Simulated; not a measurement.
# Sm2Cd2, PBE +U: a self-consistent calculation at fixed positions

Program: an electronic-structure code (development build), plane waves with its own PAW datasets. The cell matches entry 1524567 of the Crystallography Open Database, at 0.960 times its volume per atom.

## Input

Lengths are in Å, energies in eV and positions fractional. Keys for the starting density, mixing and convergence are left out.

```yaml
crystal:
  lattice:
    - [3.72017022, 0.0, 3.72017022]
    - [0.0, 3.72017022, 0.0]
    - [3.72017022, 0.0, -3.72017022]
  atoms:
    - { symbol: Sm, position: [0.0, 0.5, 0.5], spin: 5.0 }
    - { symbol: Sm, position: [0.5, 0.5, 0.0], spin: 5.0 }
    - { symbol: Cd, position: [0.0, 0.0, 0.0] }
    - { symbol: Cd, position: [0.5, 0.0, 0.5] }
kpoints:
  mp_grid: { grid: [4, 5, 4], shift: [0.0, 0.0, 0.0] }
magnetization:
  spin_polarized: true
scf:
  occupations: { method: fermi_dirac, width: 0.1449 }
  lower_state_search: full
hamiltonian:
  pseudopotentials: { kind: paw }
  xc: pbe
  hubbard:
    projectors: all-electron-ortho-atomic
    sites: [{ species: Sm, l: f, u_eff: 4.88 }]
basis:
  ecutwfc: 420
```

## Result

- Free energy: -32997.9655 eV per cell, -8249.4914 eV per atom (its zero depends on the PAW datasets)
- Energy extrapolated to zero smearing: -32997.8803 eV per cell
- Valence electrons: 72
- k-points at the start of the run: 42 (the crystal's symmetry wasn't imposed)
- Spin: collinear
- Total spin moment of the cell: about 0.0 μB

Electrons near each atom are the smooth valence density's integral over a sphere (radii in Å: Sm 1.40, Cd 1.40). The spheres may overlap, only waves up to 11 Å⁻¹ are summed, and the values aren't ionic charges. The spin moments are the program's own, from other spheres that don't overlap.

| Atom | Electrons | Spin moment, μB |
|---|---|---|
| Sm 1 | 13.89 | -5.93 |
| Sm 2 | 13.89 | 5.93 |
| Cd 3 | 18.86 | 0.00 |
| Cd 4 | 18.86 | 0.00 |

Long-wave Fourier components of the smooth valence density, as its integral over the cell times exp(-iG·r), in electrons:

| h k l | d, Å | Re | Im |
|---|---|---|---|
| 0 1 0 | 3.720 | 9.53 | 0.00 |
| 1 0 1 | 3.720 | 9.53 | 0.00 |
| 1 0 -1 | 3.720 | 9.53 | 0.00 |
| 0 0 2 | 2.631 | 39.7 | 0.00 |
| 1 1 1 | 2.631 | 39.8 | 0.00 |
| 1 1 -1 | 2.631 | 39.7 | 0.00 |
| 1 -1 1 | 2.631 | 39.8 | 0.00 |
| 1 -1 -1 | 2.631 | 39.7 | 0.00 |
| 2 0 0 | 2.631 | 39.7 | 0.00 |
| 0 1 2 | 2.148 | 7.96 | 0.00 |
| 0 1 -2 | 2.148 | 7.96 | 0.00 |
| 2 1 0 | 2.148 | 7.96 | 0.00 |
| 2 -1 0 | 2.148 | 7.96 | 0.00 |
| 0 2 0 | 1.860 | 25.9 | 0.00 |

This state isn't known to be the ground state. An open f shell has many self-consistent states, and a run often ends in a higher one.
